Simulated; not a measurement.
# Na2Fe2F5, PBE: a self-consistent calculation at fixed positions

Program: an electronic-structure code (development build), plane waves with its own PAW datasets. The cell is a crystal's, with a point defect. It was generated, and needn't be a real material.

## Input

Lengths are in Å, energies in eV and positions fractional. Keys for the starting density, mixing and convergence are left out.

```yaml
crystal:
  lattice:
    - [3.05514, 0.089453, -0.002565]
    - [1.382051, -5.166373, 0.131696]
    - [0.006097, 0.194316, -7.379923]
  atoms:
    - { symbol: Na, position: [0.695381, 0.4946, 0.739306] }
    - { symbol: Na, position: [0.270389, 0.499915, 0.257426] }
    - { symbol: Fe, position: [0.997019, 0.988368, 0.002467] }
    - { symbol: Fe, position: [0.988491, 0.987631, 0.495408] }
    - { symbol: F, position: [0.079563, 0.847605, 0.745953] }
    - { symbol: F, position: [0.64365, 0.747438, 0.046795] }
    - { symbol: F, position: [0.390906, 0.260425, 0.566741] }
    - { symbol: F, position: [0.372785, 0.267744, 0.947249] }
    - { symbol: F, position: [0.623253, 0.752513, 0.441291] }
kpoints:
  mp_grid: { grid: [6, 4, 3], shift: [0.5, 0.5, 0.5] }
magnetization:
  spin_polarized: false
scf:
  occupations: { method: fermi_dirac }
  lower_state_search: "off"
hamiltonian:
  pseudopotentials: { kind: paw }
  xc: pbe
basis:
  ecutwfc: 420
```

## Result

- Free energy: -15975.6906 eV per cell, -1775.0767 eV per atom (its zero depends on the PAW datasets)
- Energy extrapolated to zero smearing: -15975.5460 eV per cell
- Valence electrons: 85
- k-points at the start of the run: 36
- Spin: not polarised

Electrons near each atom are the smooth valence density's integral over a sphere (radii in Å: Na 1.40, Fe 1.40, F 0.96). The spheres may overlap, only waves up to 11 Å⁻¹ are summed, and the values aren't ionic charges.

| Atom | Electrons |
|---|---|
| Na 1 | 8.40 |
| Na 2 | 8.25 |
| Fe 3 | 15.59 |
| Fe 4 | 15.66 |
| F 5 | 6.71 |
| F 6 | 6.70 |
| F 7 | 6.69 |
| F 8 | 6.67 |
| F 9 | 6.73 |

Long-wave Fourier components of the smooth valence density, as its integral over the cell times exp(-iG·r), in electrons:

| h k l | d, Å | Re | Im |
|---|---|---|---|
| 0 0 1 | 7.373 | -0.71 | 6.65 |
| 0 1 0 | 5.199 | 14.9 | 7.16 |
| 0 1 -1 | 4.356 | -3.51 | -2.71 |
| 0 1 1 | 4.149 | 4.01 | 2.27 |
| 0 0 2 | 3.686 | 22.8 | -0.33 |
| 0 1 -2 | 3.083 | 33.4 | -2.37 |
| 1 0 0 | 2.974 | 9.07 | -1.19 |
| 0 1 2 | 2.936 | 30.3 | -1.48 |
| 1 1 0 | 2.884 | 15.8 | 6.84 |
| 1 0 1 | 2.772 | -4.10 | 1.51 |
| 1 0 -1 | 2.745 | 5.53 | -2.76 |
| 1 1 -1 | 2.699 | -5.75 | -6.21 |
| 1 1 1 | 2.672 | 3.69 | 5.41 |
| 0 2 0 | 2.600 | 11.6 | 10.1 |

This state isn't known to be the ground state.
